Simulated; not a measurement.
# Ca2F12Ti2, PBE +U: a self-consistent calculation at fixed positions

Program: an electronic-structure code (development build), plane waves with its own PAW datasets. The cell matches entry 1533036 of the Crystallography Open Database, at 0.977 times its volume per atom. It carries a charge of -2 e.

## Input

Lengths are in Å, energies in eV and positions fractional. Keys for the starting density, mixing and convergence are left out.

```yaml
crystal:
  lattice:
    - [2.86312104, 1.65301953, 4.67545533]
    - [-5.72624208, 3.30603907, 9.35091065]
    - [0.0, -3.30604899, 4.67545533]
  atoms:
    - { symbol: Ca, position: [0.5, 0.25, 0.5] }
    - { symbol: Ca, position: [0.5, 0.75, 0.5] }
    - { symbol: F, position: [0.234, 0.362, 0.234] }
    - { symbol: F, position: [0.234, 0.862, 0.234] }
    - { symbol: F, position: [0.234, 0.117, 0.724] }
    - { symbol: F, position: [0.234, 0.617, 0.724] }
    - { symbol: F, position: [0.724, 0.117, 0.234] }
    - { symbol: F, position: [0.724, 0.617, 0.234] }
    - { symbol: F, position: [0.766, 0.138, 0.766] }
    - { symbol: F, position: [0.766, 0.638, 0.766] }
    - { symbol: F, position: [0.276, 0.383, 0.766] }
    - { symbol: F, position: [0.276, 0.883, 0.766] }
    - { symbol: F, position: [0.766, 0.383, 0.276] }
    - { symbol: F, position: [0.766, 0.883, 0.276] }
    - { symbol: Ti, position: [0.0, 0.0, 0.0], spin: 1.0 }
    - { symbol: Ti, position: [0.0, 0.5, 0.0], spin: -1.0 }
kpoints:
  mp_grid: { grid: [4, 2, 4], shift: [0.0, 0.5, 0.0] }
magnetization:
  spin_polarized: true
scf:
  occupations: { method: fermi_dirac }
hamiltonian:
  pseudopotentials: { kind: paw }
  xc: pbe
  hubbard:
    projectors: all-electron-ortho-atomic
    sites: [{ species: Ti, l: d, u_eff: 6.97 }]
total_charge: -2
basis:
  ecutwfc: 420
```

## Result

- Free energy: -18339.9298 eV per cell, -1146.2456 eV per atom (its zero depends on the PAW datasets)
- Energy extrapolated to zero smearing: -18339.9298 eV per cell
- Valence electrons: 130
- k-points at the start of the run: 10
- Spin: collinear
- Total spin moment of the cell: about 0.0 μB

Electrons near each atom are the smooth valence density's integral over a sphere (radii in Å: Ca 1.40, F 0.96, Ti 1.40). The spheres may overlap, only waves up to 11 Å⁻¹ are summed, and the values aren't ionic charges. The spin moments are the program's own, from other spheres that don't overlap.

| Atom | Electrons | Spin moment, μB |
|---|---|---|
| Ca 1 | 8.87 | 0.00 |
| Ca 2 | 8.87 | 0.00 |
| F 3 | 6.80 | 0.00 |
| F 4 | 6.80 | 0.00 |
| F 5 | 6.80 | 0.00 |
| F 6 | 6.80 | 0.00 |
| F 7 | 6.80 | 0.00 |
| F 8 | 6.80 | 0.00 |
| F 9 | 6.80 | 0.00 |
| F 10 | 6.80 | 0.00 |
| F 11 | 6.80 | 0.00 |
| F 12 | 6.80 | 0.00 |
| F 13 | 6.80 | 0.00 |
| F 14 | 6.80 | 0.00 |
| Ti 15 | 12.10 | 0.69 |
| Ti 16 | 12.10 | -0.69 |

Long-wave Fourier components of the smooth valence density, as the integral over the cell of the density times exp(-iG·r), in electrons:

| h k l | d, Å | Re | Im |
|---|---|---|---|
| 0 2 0 | 4.676 | 4.37 | 0.00 |
| 1 0 0 | 4.676 | 4.37 | 0.00 |
| 0 0 1 | 4.676 | 4.37 | 0.00 |
| 1 2 1 | 4.676 | 31.2 | 0.00 |
| 1 0 1 | 4.049 | 54.8 | 0.00 |
| 0 2 1 | 4.049 | 54.8 | 0.00 |
| 1 2 0 | 4.049 | 54.8 | 0.00 |
| 1 -2 0 | 2.863 | 3.28 | 0.00 |
| 0 2 -1 | 2.863 | 3.28 | 0.00 |
| 1 2 2 | 2.863 | 4.52 | 0.00 |
| 2 2 1 | 2.863 | 4.52 | 0.00 |
| 1 0 -1 | 2.863 | 3.28 | 0.00 |
| 1 4 1 | 2.863 | 4.52 | 0.00 |
| 1 -2 1 | 2.442 | -4.13 | 0.00 |

This state isn't known to be the ground state.
